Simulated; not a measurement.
# Ge2Te2Zr2, r2SCAN with spin-orbit coupling: a self-consistent calculation at fixed positions

Program: an electronic-structure code (development build), plane waves with its own PAW datasets. The cell is strained, with displaced atoms. It was generated, and needn't be a real material.

## Input

Lengths are in Å, energies in eV and positions fractional. Keys for the starting density, mixing and convergence are left out.

```yaml
crystal:
  lattice:
    - [3.926669, 0.014411, 0.002141]
    - [0.014411, 3.87835, -0.039123]
    - [0.004762, -0.087019, 8.285018]
  atoms:
    - { symbol: Ge, position: [0.0016, 0.979172, 0.006821] }
    - { symbol: Ge, position: [0.497832, 0.503466, 0.99877] }
    - { symbol: Te, position: [0.005051, 0.507476, 0.62364] }
    - { symbol: Te, position: [0.508314, 0.001022, 0.367606] }
    - { symbol: Zr, position: [0.00182, 0.496302, 0.249664] }
    - { symbol: Zr, position: [0.500709, 0.991948, 0.749945] }
kpoints:
  mp_grid: { grid: [5, 5, 2], shift: [0.5, 0.5, 0.0] }
magnetization:
  noncollinear: true
  spin_orbit: true
scf:
  occupations: { method: fermi_dirac }
hamiltonian:
  pseudopotentials: { kind: paw_fr }
  xc: r2scan
basis:
  ecutwfc: 500
```

## Result

- Free energy: -30952.1847 eV per cell, -5158.6974 eV per atom (its zero depends on the PAW datasets)
- Energy extrapolated to zero smearing: -30952.1460 eV per cell
- Valence electrons: 84
- k-points at the start of the run: 26
- Spin: spinor wavefunctions, with every site's spin moment under 0.01 μB

Electrons near each atom are the smooth valence density's integral over a sphere (radii in Å: Ge 1.40, Te 1.40, Zr 1.40). The spheres may overlap, only waves up to 11 Å⁻¹ are summed, and the values aren't ionic charges.

| Atom | Electrons |
|---|---|
| Ge 1 | 13.08 |
| Ge 2 | 13.08 |
| Te 3 | 14.35 |
| Te 4 | 14.32 |
| Zr 5 | 10.08 |
| Zr 6 | 10.02 |

Long-wave Fourier components of the smooth valence density, as the integral over the cell of the density times exp(-iG·r), in electrons:

| h k l | d, Å | Re | Im |
|---|---|---|---|
| 0 0 1 | 8.284 | 6.01 | -1.03 |
| 0 0 2 | 4.142 | 5.73 | -0.88 |
| 1 0 0 | 3.927 | 0.02 | -0.08 |
| 0 1 0 | 3.878 | -0.10 | 2.35 |
| 1 0 1 | 3.550 | 0.12 | 0.47 |
| 1 0 -1 | 3.546 | -0.96 | -1.25 |
| 0 1 -1 | 3.540 | 1.17 | 3.24 |
| 0 1 1 | 3.485 | -0.57 | -0.72 |
| 0 1 -2 | 2.860 | -1.68 | -15.9 |
| 1 0 2 | 2.851 | 0.17 | -19.2 |
| 1 0 -2 | 2.848 | 1.71 | 18.7 |
| 0 1 2 | 2.802 | -0.48 | 18.1 |
| 1 1 0 | 2.769 | -9.66 | 1.92 |
| 0 0 3 | 2.761 | 31.1 | 0.12 |

This state isn't known to be the ground state.
